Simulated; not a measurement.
# Se6Rh2, a composed functional: a self-consistent calculation at fixed positions

Program: an electronic-structure code (development build), plane waves with its own PAW datasets. The cell is a known structure type with other elements put in, at an estimated volume. It was generated, and needn't be a real material.

## Input

Lengths are in Å, energies in eV and positions fractional. Keys for the starting density, mixing and convergence are left out.

```yaml
crystal:
  lattice:
    - [2.841149, -2.032567, -5.138506]
    - [0.0, 3.493334, -5.138506]
    - [3.953236, 2.032567, 5.138506]
  atoms:
    - { symbol: Se, position: [0.917, 0.583, 0.75] }
    - { symbol: Se, position: [0.25, 0.917, 0.75] }
    - { symbol: Se, position: [0.583, 0.25, 0.75] }
    - { symbol: Se, position: [0.083, 0.417, 0.25] }
    - { symbol: Se, position: [0.75, 0.083, 0.25] }
    - { symbol: Se, position: [0.417, 0.75, 0.25] }
    - { symbol: Rh, position: [0.0, 0.0, 0.0] }
    - { symbol: Rh, position: [0.5, 0.5, 0.5] }
kpoints:
  mp_grid: { grid: [2, 2, 2], shift: [0, 0, 0] }
magnetization:
  spin_polarized: false
scf:
  occupations: { method: cold, width: 0.0874 }
hamiltonian:
  pseudopotentials: { kind: paw }
  xc: { preset: r2scan0, exx: 0.164 }
basis:
  ecutwfc: 500
```

## Result

The hybrid ran on the mesh above. Its free energy and density were then corrected to a 4×4×3 mesh, by adding the change that an r2SCAN run showed between the two meshes.

- Free energy: -45693.3299 eV per cell, -5711.6662 eV per atom (its zero depends on the PAW datasets)
- Valence electrons: 130
- k-points at the start of the run: 4
- Spin: not polarised

Electrons near each atom are the smooth valence density's integral over a sphere (radii in Å: Se 1.40, Rh 1.40). The spheres may overlap, only waves up to 11 Å⁻¹ are summed, and the values aren't ionic charges.

| Atom | Electrons |
|---|---|
| Se 1 | 14.75 |
| Se 2 | 14.75 |
| Se 3 | 14.75 |
| Se 4 | 14.75 |
| Se 5 | 14.75 |
| Se 6 | 14.75 |
| Rh 7 | 16.32 |
| Rh 8 | 16.32 |

Long-wave Fourier components of the smooth valence density, as its integral over the cell times exp(-iG·r), in electrons:

| h k l | d, Å | Re | Im |
|---|---|---|---|
| 1 0 -1 | 4.570 | 27.1 | 0.00 |
| 0 1 -1 | 4.570 | 27.1 | 0.00 |
| 1 1 0 | 4.570 | 27.1 | 0.00 |
| 1 1 -2 | 3.372 | 23.4 | 0.00 |
| 0 1 1 | 3.372 | 23.4 | 0.00 |
| 1 0 1 | 3.372 | 23.4 | 0.00 |
| 1 2 -1 | 3.107 | -11.1 | 0.00 |
| 1 -1 0 | 3.107 | -11.1 | 0.00 |
| 2 1 -1 | 3.107 | -11.1 | 0.00 |
| 0 0 2 | 2.885 | -42.6 | 0.00 |
| 1 -1 -1 | 2.736 | -52.6 | 0.00 |
| 2 1 -2 | 2.736 | 52.6 | 0.00 |
| 1 2 -2 | 2.736 | -52.6 | 0.00 |
| 2 1 0 | 2.736 | -52.6 | 0.00 |

This state isn't known to be the ground state.
